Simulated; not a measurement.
# Sn2Mn6N2, PBE: a self-consistent calculation at fixed positions

Program: an electronic-structure code (development build), plane waves with its own PAW datasets. The cell is strained, with displaced atoms. It was generated, and needn't be a real material.

## Input

Lengths are in Å, energies in eV and positions fractional. Keys for the starting density, mixing and convergence are left out.

```yaml
crystal:
  lattice:
    - [4.095794, 0.066791, -4.038219]
    - [0.043178, 4.047169, -0.023613]
    - [4.160216, 0.019565, 4.102641]
  atoms:
    - { symbol: Sn, position: [0.9994, 6.6e-05, 0.99166] }
    - { symbol: Sn, position: [0.505036, 0.009898, 0.509582] }
    - { symbol: Mn, position: [0.252116, 0.521299, 0.750443] }
    - { symbol: Mn, position: [0.748881, 0.482083, 0.244748] }
    - { symbol: Mn, position: [0.990454, 0.006836, 0.509324] }
    - { symbol: Mn, position: [0.491985, 0.047455, 0.986285] }
    - { symbol: Mn, position: [0.251384, 0.488807, 0.229234] }
    - { symbol: Mn, position: [0.758114, 0.49531, 0.711425] }
    - { symbol: "N", position: [0.009586, 0.477692, 0.476083] }
    - { symbol: "N", position: [0.501807, 0.535561, 0.991909] }
kpoints:
  mp_grid: { grid: [3, 5, 3], shift: [0.0, 0.5, 0.5] }
magnetization:
  spin_polarized: false
scf:
  occupations: { method: fermi_dirac }
  lower_state_search: "off"
hamiltonian:
  pseudopotentials: { kind: paw }
  xc: pbe
basis:
  ecutwfc: 420
```

## Result

- Free energy: -36208.0309 eV per cell, -3620.8031 eV per atom (its zero depends on the PAW datasets)
- Energy extrapolated to zero smearing: -36207.7301 eV per cell
- Valence electrons: 128
- k-points at the start of the run: 23
- Spin: not polarised

Electrons near each atom are the smooth valence density's integral over a sphere (radii in Å: Sn 1.40, Mn 1.40, N 1.02). The spheres may overlap, only waves up to 11 Å⁻¹ are summed, and the values aren't ionic charges.

| Atom | Electrons |
|---|---|
| Sn 1 | 12.31 |
| Sn 2 | 12.33 |
| Mn 3 | 14.64 |
| Mn 4 | 14.65 |
| Mn 5 | 14.77 |
| Mn 6 | 14.74 |
| Mn 7 | 14.75 |
| Mn 8 | 14.71 |
| N 9 | 4.97 |
| N 10 | 4.93 |

Long-wave Fourier components of the smooth valence density, as its integral over the cell times exp(-iG·r), in electrons:

| h k l | d, Å | Re | Im |
|---|---|---|---|
| 0 0 1 | 5.842 | -0.98 | 2.58 |
| 1 0 0 | 5.750 | 0.29 | 0.32 |
| 1 0 1 | 4.127 | -11.5 | -6.11 |
| 1 0 -1 | 4.070 | -12.4 | -4.95 |
| 0 1 0 | 4.046 | -12.1 | -5.41 |
| 1 1 0 | 3.346 | 2.34 | 2.61 |
| 0 1 1 | 3.337 | -2.61 | 2.16 |
| 0 1 -1 | 3.316 | 3.33 | -4.16 |
| 1 -1 0 | 3.273 | -1.90 | -1.42 |
| 0 0 2 | 2.921 | 2.90 | -6.38 |
| 1 1 1 | 2.921 | 1.51 | 5.70 |
| 1 1 -1 | 2.887 | 2.43 | 3.61 |
| 2 0 0 | 2.875 | 1.61 | 2.72 |
| 1 -1 1 | 2.859 | 2.47 | -2.16 |

This state isn't known to be the ground state.
